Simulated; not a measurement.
# Al2Si2Na2, PBE: a self-consistent calculation at fixed positions

Program: an electronic-structure code (development build), plane waves with its own PAW datasets. The cell is a slab in vacuum. It was generated, and needn't be a real material.

## Input

Lengths are in Å, energies in eV and positions fractional. Keys for the starting density, mixing and convergence are left out.

```yaml
crystal:
  lattice:
    - [4.15881, 0.0, 0.0]
    - [0.141902, -7.621349, 0.0]
    - [0.0, 0.0, 12.589842]
  atoms:
    - { symbol: Al, position: [0.738289, 0.9828, 0.097676] }
    - { symbol: Al, position: [0.239712, 0.977998, 0.239351] }
    - { symbol: Si, position: [0.267285, 0.211836, 0.079684] }
    - { symbol: Si, position: [0.737029, 0.737003, 0.24805] }
    - { symbol: Na, position: [0.252212, 0.607763, 0.082676] }
    - { symbol: Na, position: [0.689252, 0.359001, 0.249073] }
kpoints:
  mp_grid: { grid: [4, 3, 1], shift: [0.0, 0.0, 0.0] }
magnetization:
  spin_polarized: false
scf:
  occupations: { method: fermi_dirac }
  lower_state_search: "off"
hamiltonian:
  pseudopotentials: { kind: paw }
  xc: pbe
basis:
  ecutwfc: 420
```

## Result

- Free energy: -5316.9513 eV per cell, -886.1585 eV per atom (its zero depends on the PAW datasets)
- Energy extrapolated to zero smearing: -5316.9054 eV per cell
- Valence electrons: 32
- k-points at the start of the run: 7
- Spin: not polarised

Electrons near each atom are the smooth valence density's integral over a sphere (radii in Å: Al 1.40, Si 1.40, Na 1.40). The spheres may overlap, only waves up to 11 Å⁻¹ are summed, and the values aren't ionic charges.

| Atom | Electrons |
|---|---|
| Al 1 | 1.93 |
| Al 2 | 1.88 |
| Si 3 | 2.99 |
| Si 4 | 2.99 |
| Na 5 | 8.23 |
| Na 6 | 8.23 |

Long-wave Fourier components of the smooth valence density, as its integral over the cell times exp(-iG·r), in electrons:

| h k l | d, Å | Re | Im |
|---|---|---|---|
| 0 0 1 | 12.590 | 13.4 | -23.0 |
| 0 1 0 | 7.621 | -6.57 | -0.57 |
| 0 1 1 | 6.520 | -4.65 | 6.78 |
| 0 1 -1 | 6.520 | -1.43 | -3.12 |
| 0 0 2 | 6.295 | -6.85 | -12.1 |
| 0 1 2 | 4.853 | 3.64 | 7.53 |
| 0 1 -2 | 4.853 | -0.89 | 1.28 |
| 0 0 3 | 4.197 | -0.89 | 0.00 |
| 1 0 0 | 4.158 | -3.28 | -0.52 |
| 1 0 1 | 3.948 | 3.32 | -4.10 |
| 1 0 -1 | 3.948 | -4.06 | -10.1 |
| 0 2 0 | 3.811 | -1.35 | -0.63 |
| 1 1 0 | 3.679 | 7.90 | 2.86 |
| 0 1 3 | 3.676 | 6.31 | 0.45 |

This state isn't known to be the ground state.
